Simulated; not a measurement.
# Np2Cl8, PBE: a self-consistent calculation at fixed positions

Program: an electronic-structure code (development build), plane waves with its own PAW datasets. The cell matches entry 4031207 of the Crystallography Open Database, at 1.022 times its volume per atom.

## Input

Lengths are in Å, energies in eV and positions fractional. Keys for the starting density, mixing and convergence are left out.

```yaml
crystal:
  lattice:
    - [-4.155391, 4.155391, 3.75597]
    - [4.155391, -4.155391, 3.75597]
    - [4.155391, 4.155391, -3.75597]
  atoms:
    - { symbol: Np, position: [0.125, 0.875, 0.25] }
    - { symbol: Np, position: [0.875, 0.125, 0.75] }
    - { symbol: Cl, position: [0.354, 0.796, 0.558] }
    - { symbol: Cl, position: [0.796, 0.738, 0.442] }
    - { symbol: Cl, position: [0.738, 0.796, 0.942] }
    - { symbol: Cl, position: [0.796, 0.354, 0.058] }
    - { symbol: Cl, position: [0.646, 0.204, 0.442] }
    - { symbol: Cl, position: [0.204, 0.646, 0.942] }
    - { symbol: Cl, position: [0.262, 0.204, 0.058] }
    - { symbol: Cl, position: [0.204, 0.262, 0.558] }
kpoints:
  mp_grid: { grid: [3, 3, 3], shift: [0.0, 0.0, 0.0] }
magnetization:
  spin_polarized: true
  magnetic_field: -28.53
scf:
  occupations: { method: fermi_dirac }
hamiltonian:
  pseudopotentials: { kind: paw }
  xc: pbe
basis:
  ecutwfc: 420
```

## Result

- Free energy: -37781.6768 eV per cell, -3778.1677 eV per atom (its zero depends on the PAW datasets)
- Energy extrapolated to zero smearing: -37781.4987 eV per cell
- Valence electrons: 86
- k-points at the start of the run: 14 (the crystal's symmetry wasn't imposed)
- Spin: collinear
- Total spin moment of the cell: about -6.0 μB

Electrons near each atom are the smooth valence density's integral over a sphere (radii in Å: Np 1.40, Cl 1.28). The spheres may overlap, only waves up to 11 Å⁻¹ are summed, and the values aren't ionic charges. The spin moments are the program's own, from other spheres that don't overlap.

| Atom | Electrons | Spin moment, μB |
|---|---|---|
| Np 1 | 11.94 | -2.95 |
| Np 2 | 11.94 | -2.95 |
| Cl 3 | 6.22 | 0.06 |
| Cl 4 | 6.22 | 0.06 |
| Cl 5 | 6.22 | 0.06 |
| Cl 6 | 6.22 | 0.06 |
| Cl 7 | 6.22 | 0.06 |
| Cl 8 | 6.22 | 0.06 |
| Cl 9 | 6.22 | 0.06 |
| Cl 10 | 6.22 | 0.06 |

Long-wave Fourier components of the smooth valence density, as the integral over the cell of the density times exp(-iG·r), in electrons:

| h k l | d, Å | Re | Im |
|---|---|---|---|
| 0 1 0 | 5.573 | 14.5 | 0.00 |
| 0 1 -1 | 5.573 | -14.5 | 0.00 |
| 1 0 0 | 5.573 | 14.5 | 0.00 |
| 1 0 -1 | 5.573 | 14.5 | 0.00 |
| 1 -1 1 | 4.155 | -23.1 | 0.00 |
| 1 -1 -1 | 4.155 | 23.1 | 0.00 |
| 0 1 1 | 3.331 | 1.58 | 0.00 |
| 0 1 -2 | 3.331 | -1.59 | 0.00 |
| 1 0 1 | 3.331 | -1.58 | 0.00 |
| 1 0 -2 | 3.331 | -1.59 | 0.00 |
| 1 -2 0 | 3.331 | -1.58 | 0.00 |
| 1 -2 1 | 3.331 | -1.59 | 0.00 |
| 2 -1 0 | 3.331 | -1.58 | 0.00 |
| 2 -1 -1 | 3.331 | 1.59 | 0.00 |

This state isn't known to be the ground state. An open f shell has many self-consistent states, and a run often ends in a higher one.
